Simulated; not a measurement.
# Zr4Ni2, a composed functional: a self-consistent calculation at fixed positions

Program: an electronic-structure code (development build), plane waves with its own PAW datasets. The cell matches entry 2310220 of the Crystallography Open Database, at 1.040 times its volume per atom.

## Input

Lengths are in Å, energies in eV and positions fractional. Keys for the starting density, mixing and convergence are left out.

```yaml
crystal:
  lattice:
    - [0.0, 0.0, 5.309298]
    - [3.280702, -3.280702, 2.654649]
    - [3.280702, 3.280702, -2.654649]
  atoms:
    - { symbol: Zr, position: [0.6629, 0.5, 0.8258] }
    - { symbol: Zr, position: [0.1629, 0.1742, 0.5] }
    - { symbol: Zr, position: [0.3371, 0.5, 0.1742] }
    - { symbol: Zr, position: [0.8371, 0.8258, 0.5] }
    - { symbol: Ni, position: [0.25, 0.0, 0.0] }
    - { symbol: Ni, position: [0.75, 0.0, 0.0] }
kpoints:
  mp_grid: { grid: [3, 2, 2], shift: [0, 0, 0] }
magnetization:
  spin_polarized: false
scf:
  occupations: { method: fermi_dirac, width: 0.0158 }
hamiltonian:
  pseudopotentials: { kind: paw }
  xc: { preset: r2scan0, exx: 0.161 }
basis:
  ecutwfc: 500
```

## Result

The hybrid ran on the mesh above. Its free energy and density were then corrected to a 4×4×4 mesh, by adding the change that an r2SCAN run showed between the two meshes.

- Free energy: -28466.3069 eV per cell, -4744.3845 eV per atom (its zero depends on the PAW datasets)
- Valence electrons: 84
- k-points at the start of the run: 6
- Spin: not polarised

Electrons near each atom are the smooth valence density's integral over a sphere (radii in Å: Zr 1.40, Ni 1.38). The spheres may overlap, only waves up to 11 Å⁻¹ are summed, and the values aren't ionic charges.

| Atom | Electrons |
|---|---|
| Zr 1 | 9.97 |
| Zr 2 | 9.97 |
| Zr 3 | 9.97 |
| Zr 4 | 9.97 |
| Ni 5 | 17.87 |
| Ni 6 | 17.87 |

Long-wave Fourier components of the smooth valence density, as its integral over the cell times exp(-iG·r), in electrons:

| h k l | d, Å | Re | Im |
|---|---|---|---|
| 0 0 1 | 4.640 | 22.4 | 0.00 |
| 0 1 0 | 4.640 | 22.4 | 0.00 |
| 0 1 1 | 3.281 | 16.7 | 0.00 |
| 0 1 -1 | 3.281 | 16.6 | 0.00 |
| 2 1 -1 | 2.655 | -5.78 | 0.00 |
| 1 0 1 | 2.568 | -14.4 | 0.00 |
| 1 0 -2 | 2.568 | 14.4 | 0.00 |
| 1 1 1 | 2.568 | 14.4 | 0.00 |
| 1 1 -2 | 2.568 | -14.4 | 0.00 |
| 1 2 0 | 2.568 | -14.4 | 0.00 |
| 1 2 -1 | 2.568 | 14.4 | 0.00 |
| 1 -1 0 | 2.568 | 14.4 | 0.00 |
| 1 -1 -1 | 2.568 | -14.4 | 0.00 |
| 0 0 2 | 2.320 | 26.7 | 0.00 |

This state isn't known to be the ground state.
